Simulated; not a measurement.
# H6Li2Ho2, r2SCAN: a self-consistent calculation at fixed positions

Program: an electronic-structure code (development build), plane waves with its own PAW datasets. The cell is a known structure type with other elements put in, at an estimated volume. It was generated, and needn't be a real material.

## Input

Lengths are in Å, energies in eV and positions fractional. Keys for the starting density, mixing and convergence are left out.

```yaml
crystal:
  lattice:
    - [3.66177022, 3.66177022, 0.0]
    - [0.0, 3.66177022, 3.66177022]
    - [3.66177022, 0.0, 3.66177022]
  atoms:
    - { symbol: H, position: [0.25, 0.75, 0.25], spin: 0.0 }
    - { symbol: H, position: [0.75, 0.25, 0.75], spin: 0.0 }
    - { symbol: H, position: [0.25, 0.25, 0.75], spin: 0.0 }
    - { symbol: H, position: [0.75, 0.75, 0.25], spin: 0.0 }
    - { symbol: H, position: [0.25, 0.75, 0.75], spin: 0.0 }
    - { symbol: H, position: [0.75, 0.25, 0.25], spin: 0.0 }
    - { symbol: Li, position: [0.0, 0.0, 0.0], spin: 0.0 }
    - { symbol: Li, position: [0.5, 0.5, 0.5], spin: 0.0 }
    - { symbol: Ho, position: [0.25, 0.25, 0.25], spin: 4.0 }
    - { symbol: Ho, position: [0.75, 0.75, 0.75], spin: -4.0 }
kpoints:
  mp_grid: { grid: [4, 4, 4], shift: [0.0, 0.0, 0.0] }
magnetization:
  spin_polarized: true
scf:
  occupations: { method: fermi_dirac }
hamiltonian:
  pseudopotentials: { kind: paw }
  xc: r2scan
basis:
  ecutwfc: 500
```

## Result

- Free energy: -23175.3342 eV per cell, -2317.5334 eV per atom (its zero depends on the PAW datasets)
- Energy extrapolated to zero smearing: -23175.2645 eV per cell
- Valence electrons: 54
- k-points at the start of the run: 36 (the crystal's symmetry wasn't imposed)
- Spin: collinear
- Total spin moment of the cell: about 0.0 μB

Electrons near each atom are the smooth valence density's integral over a sphere (radii in Å: H 0.66, Li 1.40, Ho 1.40). The spheres may overlap, only waves up to 11 Å⁻¹ are summed, and the values aren't ionic charges. The spin moments are the program's own, from other spheres that don't overlap.

| Atom | Electrons | Spin moment, μB |
|---|---|---|
| H 1 | 0.67 | 0.00 |
| H 2 | 0.67 | 0.00 |
| H 3 | 0.67 | 0.00 |
| H 4 | 0.67 | 0.00 |
| H 5 | 0.67 | 0.00 |
| H 6 | 0.67 | 0.00 |
| Li 7 | 3.30 | 0.00 |
| Li 8 | 3.30 | 0.00 |
| Ho 9 | 18.90 | 3.21 |
| Ho 10 | 18.90 | -3.21 |

Long-wave Fourier components of the smooth valence density, as its integral over the cell times exp(-iG·r), in electrons:

| h k l | d, Å | Re | Im |
|---|---|---|---|
| 0 1 1 | 3.662 | -24.7 | 0.00 |
| 1 0 1 | 3.662 | -24.7 | 0.00 |
| 1 1 0 | 3.662 | -24.7 | 0.00 |
| 0 1 -1 | 2.589 | 26.6 | 0.00 |
| 1 0 -1 | 2.589 | 26.6 | 0.00 |
| 1 1 2 | 2.589 | 26.6 | 0.00 |
| 1 2 1 | 2.589 | 26.6 | 0.00 |
| 1 -1 0 | 2.589 | 26.6 | 0.00 |
| 2 1 1 | 2.589 | 26.6 | 0.00 |
| 0 0 2 | 2.114 | -20.4 | 0.00 |
| 0 2 0 | 2.114 | -20.4 | 0.00 |
| 2 0 0 | 2.114 | -20.4 | 0.00 |
| 2 2 2 | 2.114 | -20.4 | 0.00 |
| 0 2 2 | 1.831 | 22.2 | 0.00 |

This state isn't known to be the ground state. An open f shell has many self-consistent states, and a run often ends in a higher one.
